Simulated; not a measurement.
# S2GdRb, PBEsol with spin-orbit coupling: a self-consistent calculation at fixed positions

Program: an electronic-structure code (development build), plane waves with its own PAW datasets. The cell is a known structure type with other elements put in, then strained and with its atoms displaced. It was generated, and needn't be a real material.

## Input

Lengths are in Å, energies in eV and positions fractional. Keys for the starting density, mixing and convergence are left out.

```yaml
crystal:
  lattice:
    - [4.084157, 0.127123, 0.111671]
    - [-1.931986, 3.428205, -0.025301]
    - [-1.79777, 1.165911, 7.259226]
  atoms:
    - { symbol: S, position: [0.131445, 0.733, 0.677159] }
    - { symbol: S, position: [0.775328, 0.219803, 0.303576] }
    - { symbol: Gd, position: [0.488706, 0.498968, 0.474559], spin: 7, spin_axis: [-0.42577, 0.80438, 0.41436] }
    - { symbol: Rb, position: [0.990902, 0.956803, 0.963481] }
kpoints:
  mp_grid: { grid: [5, 5, 3], shift: [0.0, 0.0, 0.0] }
magnetization:
  noncollinear: true
  spin_orbit: true
scf:
  occupations: { method: cold, width: 0.0123 }
hamiltonian:
  pseudopotentials: { kind: paw_fr }
  xc: pbesol
basis:
  ecutwfc: 420
```

## Result

- Free energy: -14232.2240 eV per cell, -3558.0560 eV per atom (its zero depends on the PAW datasets)
- Energy extrapolated to zero smearing: -14232.2240 eV per cell
- Valence electrons: 39
- k-points at the start of the run: 75
- Spin: spinor wavefunctions
- Total spin moment of the cell: about (-1.1, -2.3, 6.5) μB

Electrons near each atom are the smooth valence density's integral over a sphere (radii in Å: S 1.32, Gd 1.40, Rb 1.40). The spheres may overlap, only waves up to 11 Å⁻¹ are summed, and the values aren't ionic charges. The spin moments are the program's own, under a smooth weight round each atom that overlaps its neighbours', so an atom can show some of a neighbour's spin and they needn't add up to the total.

| Atom | Electrons | Spin moment (x, y, z), μB |
|---|---|---|
| S 1 | 5.42 | 0.00, 0.00, 0.01 |
| S 2 | 5.45 | 0.00, -0.01, 0.02 |
| Gd 3 | 15.80 | -1.05, -2.18, 6.12 |
| Rb 4 | 7.52 | 0.00, 0.00, 0.00 |

Long-wave Fourier components of the smooth valence density, as its integral over the cell times exp(-iG·r), in electrons:

| h k l | d, Å | Re | Im |
|---|---|---|---|
| 0 0 1 | 7.296 | -12.5 | -1.04 |
| 0 0 2 | 3.648 | 11.1 | 5.46 |
| 1 0 0 | 3.601 | -3.79 | 0.35 |
| 0 1 0 | 3.435 | -6.54 | 1.29 |
| 1 0 -1 | 3.377 | 9.81 | -3.35 |
| 1 -1 -1 | 3.365 | -7.59 | -1.00 |
| 0 1 1 | 3.337 | 9.49 | 2.89 |
| 1 -1 0 | 3.306 | 10.3 | -1.09 |
| 1 0 1 | 3.099 | 18.1 | 4.99 |
| 0 1 -1 | 2.920 | 18.7 | -0.95 |
| 1 -1 -2 | 2.854 | 17.4 | -4.78 |
| 1 -1 1 | 2.750 | -2.28 | -1.38 |
| 0 1 2 | 2.748 | -3.40 | 0.18 |
| 1 0 -2 | 2.713 | -4.42 | 1.23 |

This state isn't known to be the ground state.
